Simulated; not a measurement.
# Zn6Tb2Ge3, PBE: a self-consistent calculation at fixed positions

Program: an electronic-structure code (development build), plane waves with its own PAW datasets. The cell is a known structure type with other elements put in, then strained and with its atoms displaced. It was generated, and needn't be a real material.

## Input

Lengths are in Å, energies in eV and positions fractional. Keys for the starting density, mixing and convergence are left out.

```yaml
crystal:
  lattice:
    - [7.363372, 0.001148, 0.028667]
    - [-3.680692, 6.318701, 0.020136]
    - [0.01526, 0.021187, 3.920859]
  atoms:
    - { symbol: Zn, position: [0.23069, 0.99918, 0.052162] }
    - { symbol: Zn, position: [0.757182, 0.802925, 0.965016] }
    - { symbol: Zn, position: [0.024901, 0.177834, 0.034607] }
    - { symbol: Tb, position: [0.337863, 0.646481, 0.047676] }
    - { symbol: Tb, position: [0.662712, 0.331608, 0.014393] }
    - { symbol: Ge, position: [0.370852, 0.989284, 0.515796] }
    - { symbol: Ge, position: [0.593717, 0.58713, 0.526252] }
    - { symbol: Ge, position: [0.002076, 0.391166, 0.545094] }
    - { symbol: Zn, position: [0.689103, 0.965964, 0.505864] }
    - { symbol: Zn, position: [0.264131, 0.302166, 0.533713] }
    - { symbol: Zn, position: [0.010469, 0.713086, 0.486579] }
kpoints:
  mp_grid: { grid: [3, 3, 5], shift: [0.0, 0.5, 0.0] }
magnetization:
  spin_polarized: false
scf:
  occupations: { method: fermi_dirac }
  lower_state_search: "off"
hamiltonian:
  pseudopotentials: { kind: paw }
  xc: pbe
basis:
  ecutwfc: 420
```

## Result

- Free energy: -52678.0542 eV per cell, -4788.9140 eV per atom (its zero depends on the PAW datasets)
- Energy extrapolated to zero smearing: -52677.2483 eV per cell
- Valence electrons: 152
- k-points at the start of the run: 23
- Spin: not polarised

Electrons near each atom are the smooth valence density's integral over a sphere (radii in Å: Zn 1.40, Tb 1.40, Ge 1.40). The spheres may overlap, only waves up to 11 Å⁻¹ are summed, and the values aren't ionic charges.

| Atom | Electrons |
|---|---|
| Zn 1 | 11.87 |
| Zn 2 | 11.74 |
| Zn 3 | 11.62 |
| Tb 4 | 17.06 |
| Tb 5 | 16.94 |
| Ge 6 | 13.53 |
| Ge 7 | 13.46 |
| Ge 8 | 13.31 |
| Zn 9 | 11.50 |
| Zn 10 | 11.68 |
| Zn 11 | 11.47 |

Long-wave Fourier components of the smooth valence density, as its integral over the cell times exp(-iG·r), in electrons:

| h k l | d, Å | Re | Im |
|---|---|---|---|
| 1 0 0 | 6.363 | -5.59 | -5.40 |
| 1 -1 0 | 6.362 | 3.06 | 4.17 |
| 0 1 0 | 6.319 | -2.37 | 1.36 |
| 0 0 1 | 3.921 | -6.21 | -0.85 |
| 2 -1 0 | 3.682 | -4.90 | 13.0 |
| 1 1 0 | 3.657 | -4.17 | -17.0 |
| 1 -2 0 | 3.656 | -0.27 | -13.1 |
| 1 0 1 | 3.356 | -7.93 | 2.45 |
| 0 1 1 | 3.348 | 5.70 | -5.98 |
| 1 -1 1 | 3.340 | 2.63 | 3.21 |
| 1 -1 -1 | 3.336 | 6.48 | -2.86 |
| 1 0 -1 | 3.320 | 4.05 | 2.21 |
| 0 1 -1 | 3.315 | 2.25 | 0.13 |
| 2 0 0 | 3.181 | -12.7 | -9.12 |

This state isn't known to be the ground state.
